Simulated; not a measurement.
# CrCd2F6, r2SCAN: a self-consistent calculation at fixed positions

Program: an electronic-structure code (development build), plane waves with its own PAW datasets. The cell is a known structure type with other elements put in, then strained and with its atoms displaced. It was generated, and needn't be a real material.

## Input

Lengths are in Å, energies in eV and positions fractional. Keys for the starting density, mixing and convergence are left out.

```yaml
crystal:
  lattice:
    - [-0.008124, 3.804518, 3.909132]
    - [3.839431, -0.023364, 3.924372]
    - [3.931579, 3.911905, -0.115511]
  atoms:
    - { symbol: Cr, position: [0.002252, 0.001229, 0.000146] }
    - { symbol: Cd, position: [0.249312, 0.243617, 0.253445] }
    - { symbol: Cd, position: [0.750245, 0.749283, 0.754724] }
    - { symbol: F, position: [0.790568, 0.206559, 0.201531] }
    - { symbol: F, position: [0.199264, 0.799211, 0.205858] }
    - { symbol: F, position: [0.205216, 0.801135, 0.795988] }
    - { symbol: F, position: [0.799955, 0.198155, 0.801898] }
    - { symbol: F, position: [0.199736, 0.209104, 0.787668] }
    - { symbol: F, position: [0.798139, 0.798756, 0.197539] }
kpoints:
  mp_grid: { grid: [4, 4, 4], shift: [0.5, 0.0, 0.5] }
magnetization:
  spin_polarized: false
scf:
  occupations: { method: fermi_dirac }
  lower_state_search: "off"
hamiltonian:
  pseudopotentials: { kind: paw }
  xc: r2scan
basis:
  ecutwfc: 500
```

## Result

- Free energy: -24771.6660 eV per cell, -2752.4073 eV per atom (its zero depends on the PAW datasets)
- Energy extrapolated to zero smearing: -24771.6000 eV per cell
- Valence electrons: 96
- k-points at the start of the run: 32
- Spin: not polarised

Electrons near each atom are the smooth valence density's integral over a sphere (radii in Å: Cr 1.40, Cd 1.40, F 0.96). The spheres may overlap, only waves up to 11 Å⁻¹ are summed, and the values aren't ionic charges.

| Atom | Electrons |
|---|---|
| Cr 1 | 21.57 |
| Cd 2 | 18.50 |
| Cd 3 | 18.50 |
| F 4 | 6.93 |
| F 5 | 6.96 |
| F 6 | 6.95 |
| F 7 | 6.98 |
| F 8 | 6.90 |
| F 9 | 6.90 |

Long-wave Fourier components of the smooth valence density, as its integral over the cell times exp(-iG·r), in electrons:

| h k l | d, Å | Re | Im |
|---|---|---|---|
| 0 0 1 | 4.636 | 22.4 | 0.09 |
| 0 1 0 | 4.493 | 22.8 | -0.22 |
| 1 0 0 | 4.469 | 22.3 | -0.07 |
| 1 1 1 | 4.460 | 21.8 | -0.20 |
| 1 1 0 | 3.972 | -6.34 | -0.79 |
| 0 1 1 | 3.888 | -6.19 | 0.25 |
| 1 0 1 | 3.868 | -5.99 | 1.70 |
| 0 1 -1 | 2.818 | 27.7 | 1.19 |
| 1 0 -1 | 2.814 | 27.5 | 1.16 |
| 1 1 2 | 2.771 | 27.6 | 0.16 |
| 1 2 1 | 2.744 | 27.3 | 0.39 |
| 2 1 1 | 2.727 | 27.3 | -0.43 |
| 1 -1 0 | 2.714 | 27.0 | -0.53 |
| 1 1 -1 | 2.429 | 6.38 | 0.38 |

This state isn't known to be the ground state.
